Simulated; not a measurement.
# Ag2Ga2Se4, Hartree-Fock: a self-consistent calculation at fixed positions

Program: an electronic-structure code (development build), plane waves with its own PAW datasets. The cell is strained, with displaced atoms. It was generated, and needn't be a real material.

## Input

Lengths are in Å, energies in eV and positions fractional. Keys for the starting density, mixing and convergence are left out.

```yaml
crystal:
  lattice:
    - [0.018151, 5.987138, 0.093168]
    - [6.070489, 0.018151, 0.026912]
    - [3.019881, 2.918038, -5.471427]
  atoms:
    - { symbol: Ag, position: [0.977721, 0.977583, 0.996624] }
    - { symbol: Ag, position: [0.784895, 0.235071, 0.451177] }
    - { symbol: Ga, position: [0.507376, 0.472321, 0.991935] }
    - { symbol: Ga, position: [0.203623, 0.736426, 0.526274] }
    - { symbol: Se, position: [0.381976, 0.374306, 0.768237] }
    - { symbol: Se, position: [0.580608, 0.109983, 0.247072] }
    - { symbol: Se, position: [0.900745, 0.863022, 0.720374] }
    - { symbol: Se, position: [0.124696, 0.667528, 0.232421] }
kpoints:
  mp_grid: { grid: [2, 2, 2], shift: [0, 0, 0] }
magnetization:
  spin_polarized: false
scf:
  occupations: { method: cold, width: 0.0135 }
hamiltonian:
  pseudopotentials: { kind: paw }
  xc: hf
basis:
  ecutwfc: 420
```

## Result

The hybrid ran on the mesh above. Its free energy and density were then corrected to a 4×4×3 mesh, by adding the change that a PBE run showed between the two meshes.

- Free energy: -44279.0206 eV per cell, -5534.8776 eV per atom (its zero depends on the PAW datasets)
- Valence electrons: 128
- k-points at the start of the run: 8
- Spin: not polarised

Electrons near each atom are the smooth valence density's integral over a sphere (radii in Å: Ag 1.40, Ga 1.40, Se 1.40). The spheres may overlap, only waves up to 11 Å⁻¹ are summed, and the values aren't ionic charges.

| Atom | Electrons |
|---|---|
| Ag 1 | 18.27 |
| Ag 2 | 18.11 |
| Ga 3 | 11.92 |
| Ga 4 | 12.09 |
| Se 5 | 15.18 |
| Se 6 | 15.24 |
| Se 7 | 15.39 |
| Se 8 | 15.20 |

Long-wave Fourier components of the smooth valence density, as the integral over the cell of the density times exp(-iG·r), in electrons:

| h k l | d, Å | Re | Im |
|---|---|---|---|
| 0 0 1 | 5.529 | 1.71 | -2.58 |
| 0 1 0 | 5.341 | 9.08 | -1.01 |
| 1 0 0 | 5.333 | 10.7 | 3.82 |
| 0 1 1 | 5.302 | -2.62 | -2.39 |
| 1 0 1 | 5.197 | 1.07 | -3.12 |
| 1 1 1 | 4.274 | -1.34 | 5.15 |
| 1 -1 0 | 4.250 | 0.99 | -9.29 |
| 1 1 0 | 3.429 | 45.7 | 52.9 |
| 1 -1 -1 | 3.395 | 42.7 | -53.1 |
| 1 -1 1 | 3.344 | 41.9 | 44.5 |
| 1 1 2 | 3.337 | 47.8 | -31.4 |
| 1 0 -1 | 3.183 | -7.39 | -6.34 |
| 0 1 -1 | 3.163 | 4.37 | 6.67 |
| 0 1 2 | 3.139 | 19.4 | -7.42 |

This state isn't known to be the ground state.
